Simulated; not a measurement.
# O4Mn2Na2, r2SCAN: a self-consistent calculation at fixed positions

Program: an electronic-structure code (development build), plane waves with its own PAW datasets. The cell is a known structure type with other elements put in, then strained and with its atoms displaced. It was generated, and needn't be a real material.

## Input

Lengths are in Å, energies in eV and positions fractional. Keys for the starting density, mixing and convergence are left out.

```yaml
crystal:
  lattice:
    - [0.016265, 4.230337, 0.006073]
    - [4.265032, 0.016265, -0.026078]
    - [2.170077, 2.116448, -4.833976]
  atoms:
    - { symbol: O, position: [0.214181, 0.213996, 0.548889] }
    - { symbol: O, position: [0.961933, 0.480514, 0.048022] }
    - { symbol: O, position: [0.551593, 0.026001, 0.942343] }
    - { symbol: O, position: [0.794623, 0.774172, 0.443326] }
    - { symbol: Mn, position: [0.99208, 0.969923, 0.011388] }
    - { symbol: Mn, position: [0.778434, 0.23681, 0.487723] }
    - { symbol: Na, position: [0.52356, 0.496314, 0.996415] }
    - { symbol: Na, position: [0.261192, 0.778106, 0.486281] }
kpoints:
  mp_grid: { grid: [5, 5, 4], shift: [0.5, 0.5, 0.0] }
magnetization:
  spin_polarized: false
scf:
  occupations: { method: fermi_dirac, width: 0.0135 }
  lower_state_search: "off"
hamiltonian:
  pseudopotentials: { kind: paw }
  xc: r2scan
basis:
  ecutwfc: 500
```

## Result

- Free energy: -13057.7462 eV per cell, -1632.2183 eV per atom (its zero depends on the PAW datasets)
- Energy extrapolated to zero smearing: -13057.7404 eV per cell
- Valence electrons: 72
- k-points at the start of the run: 51
- Spin: not polarised

Electrons near each atom are the smooth valence density's integral over a sphere (radii in Å: O 0.95, Mn 1.40, Na 1.40). The spheres may overlap, only waves up to 11 Å⁻¹ are summed, and the values aren't ionic charges.

| Atom | Electrons |
|---|---|
| O 1 | 5.63 |
| O 2 | 5.65 |
| O 3 | 5.63 |
| O 4 | 5.64 |
| Mn 5 | 14.41 |
| Mn 6 | 14.40 |
| Na 7 | 8.92 |
| Na 8 | 8.91 |

Long-wave Fourier components of the smooth valence density, as the integral over the cell of the density times exp(-iG·r), in electrons:

| h k l | d, Å | Re | Im |
|---|---|---|---|
| 0 0 1 | 4.824 | 0.03 | -2.30 |
| 0 1 1 | 3.918 | 3.17 | 7.30 |
| 0 1 0 | 3.883 | 8.27 | -3.74 |
| 1 0 0 | 3.878 | 8.63 | 8.59 |
| 1 0 1 | 3.870 | 3.84 | -4.09 |
| 1 1 1 | 3.015 | -0.11 | 2.93 |
| 1 -1 0 | 2.992 | 0.24 | -0.98 |
| 0 1 2 | 2.583 | 1.45 | 0.93 |
| 1 1 2 | 2.564 | 15.4 | 0.06 |
| 1 0 -1 | 2.564 | -2.45 | 4.26 |
| 1 0 2 | 2.557 | 0.73 | -0.24 |
| 1 -1 -1 | 2.555 | 15.9 | -3.78 |
| 0 1 -1 | 2.553 | -3.16 | 1.92 |
| 1 1 0 | 2.549 | 16.0 | -0.58 |

This state isn't known to be the ground state. Spin polarisation was switched off, and a magnetic state may lie much lower.
